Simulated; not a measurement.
# Ba2Zn2F8, PBE: a self-consistent calculation at fixed positions

Program: an electronic-structure code (development build), plane waves with its own PAW datasets. The cell is strained, with displaced atoms. It was generated, and needn't be a real material.

## Input

Lengths are in Å, energies in eV and positions fractional. Keys for the starting density, mixing and convergence are left out.

```yaml
crystal:
  lattice:
    - [4.257365, -0.004088, -0.010179]
    - [2.135769, -7.375993, 0.005574]
    - [0.014161, 0.008559, -5.939519]
  atoms:
    - { symbol: Ba, position: [0.845375, 0.29033, 0.54107] }
    - { symbol: Ba, position: [0.120712, 0.718445, 0.043348] }
    - { symbol: Zn, position: [0.39338, 0.165977, 0.973977] }
    - { symbol: Zn, position: [0.590386, 0.822661, 0.485492] }
    - { symbol: F, position: [0.302435, 0.395567, 0.815584] }
    - { symbol: F, position: [0.691595, 0.603172, 0.308304] }
    - { symbol: F, position: [0.331898, 0.324487, 0.263875] }
    - { symbol: F, position: [0.674411, 0.662875, 0.771875] }
    - { symbol: F, position: [0.486332, 0.048131, 0.647661] }
    - { symbol: F, position: [0.525506, 0.944701, 0.169264] }
    - { symbol: F, position: [0.922532, 0.157204, 0.009067] }
    - { symbol: F, position: [0.078343, 0.837338, 0.488942] }
kpoints:
  mp_grid: { grid: [5, 3, 3], shift: [0.0, 0.0, 0.0] }
magnetization:
  spin_polarized: false
scf:
  occupations: { method: fermi_dirac, width: 0.0947 }
  lower_state_search: "off"
hamiltonian:
  pseudopotentials: { kind: paw }
  xc: pbe
basis:
  ecutwfc: 420
```

## Result

- Free energy: -25018.7185 eV per cell, -2084.8932 eV per atom (its zero depends on the PAW datasets)
- Energy extrapolated to zero smearing: -25018.7185 eV per cell
- Valence electrons: 100
- k-points at the start of the run: 23
- Spin: not polarised

Electrons near each atom are the smooth valence density's integral over a sphere (radii in Å: Ba 1.40, Zn 1.40, F 0.96). The spheres may overlap, only waves up to 11 Å⁻¹ are summed, and the values aren't ionic charges.

| Atom | Electrons |
|---|---|
| Ba 1 | 7.29 |
| Ba 2 | 7.31 |
| Zn 3 | 11.50 |
| Zn 4 | 11.65 |
| F 5 | 6.72 |
| F 6 | 6.72 |
| F 7 | 6.70 |
| F 8 | 6.70 |
| F 9 | 6.73 |
| F 10 | 6.73 |
| F 11 | 6.69 |
| F 12 | 6.70 |

Long-wave Fourier components of the smooth valence density, as its integral over the cell times exp(-iG·r), in electrons:

| h k l | d, Å | Re | Im |
|---|---|---|---|
| 0 1 0 | 7.374 | 9.49 | 0.58 |
| 0 0 1 | 5.939 | -0.26 | -0.87 |
| 0 1 -1 | 4.632 | -4.89 | -15.6 |
| 0 1 1 | 4.619 | 4.72 | -17.2 |
| 1 1 0 | 4.092 | -22.5 | -0.85 |
| 1 0 0 | 4.088 | -20.2 | 0.40 |
| 0 2 0 | 3.687 | -17.4 | -0.46 |
| 1 0 1 | 3.376 | 2.56 | -13.5 |
| 1 1 1 | 3.376 | -2.28 | 9.55 |
| 1 1 -1 | 3.364 | 0.89 | 11.0 |
| 1 0 -1 | 3.359 | 1.05 | -12.5 |
| 1 2 0 | 3.221 | 3.83 | 0.45 |
| 1 -1 0 | 3.215 | 7.08 | -0.83 |
| 0 2 -1 | 3.137 | -5.72 | -21.5 |

This state isn't known to be the ground state.
